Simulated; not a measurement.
# Ge2W, r2SCAN: a self-consistent calculation at fixed positions

Program: an electronic-structure code (development build), plane waves with its own PAW datasets. The cell is strained, with displaced atoms. It was generated, and needn't be a real material.

## Input

Lengths are in Å, energies in eV and positions fractional. Keys for the starting density, mixing and convergence are left out.

```yaml
crystal:
  lattice:
    - [0.009961, 3.331889, 0.062554]
    - [3.2943, 0.009961, -0.019154]
    - [1.675762, 1.593749, -4.129289]
  atoms:
    - { symbol: Ge, position: [0.320705, 0.254612, 0.383594] }
    - { symbol: Ge, position: [0.698781, 0.766103, 0.639546] }
    - { symbol: W, position: [0.985359, 0.973527, 0.010792] }
kpoints:
  mp_grid: { grid: [6, 6, 4], shift: [0.0, 0.5, 0.5] }
magnetization:
  spin_polarized: false
scf:
  occupations: { method: fermi_dirac }
  lower_state_search: "off"
hamiltonian:
  pseudopotentials: { kind: paw }
  xc: r2scan
basis:
  ecutwfc: 500
```

## Result

- Free energy: -19001.2358 eV per cell, -6333.7453 eV per atom (its zero depends on the PAW datasets)
- Energy extrapolated to zero smearing: -19001.2147 eV per cell
- Valence electrons: 42
- k-points at the start of the run: 72
- Spin: not polarised

Electrons near each atom are the smooth valence density's integral over a sphere (radii in Å: Ge 1.40, W 1.40). The spheres may overlap, only waves up to 11 Å⁻¹ are summed, and the values aren't ionic charges.

| Atom | Electrons |
|---|---|
| Ge 1 | 13.47 |
| Ge 2 | 13.51 |
| W 3 | 12.47 |

Long-wave Fourier components of the smooth valence density, as its integral over the cell times exp(-iG·r), in electrons:

| h k l | d, Å | Re | Im |
|---|---|---|---|
| 0 0 1 | 4.149 | -5.77 | 0.47 |
| 1 0 0 | 3.131 | 0.29 | 1.17 |
| 0 1 1 | 3.074 | -6.98 | 2.77 |
| 1 0 1 | 3.051 | -0.44 | 1.27 |
| 0 1 0 | 3.049 | 8.08 | 1.21 |
| 1 1 1 | 2.349 | 19.6 | -1.94 |
| 1 -1 0 | 2.334 | 20.2 | -0.32 |
| 1 0 -1 | 2.168 | 18.8 | 0.87 |
| 0 1 2 | 2.130 | 19.3 | -3.06 |
| 0 1 -1 | 2.106 | 14.6 | 1.05 |
| 1 0 2 | 2.090 | 18.0 | -3.09 |
| 0 0 2 | 2.074 | 3.47 | -0.46 |
| 1 -1 -1 | 2.065 | -0.94 | -0.42 |
| 1 1 0 | 2.060 | -9.98 | 2.84 |

This state isn't known to be the ground state.
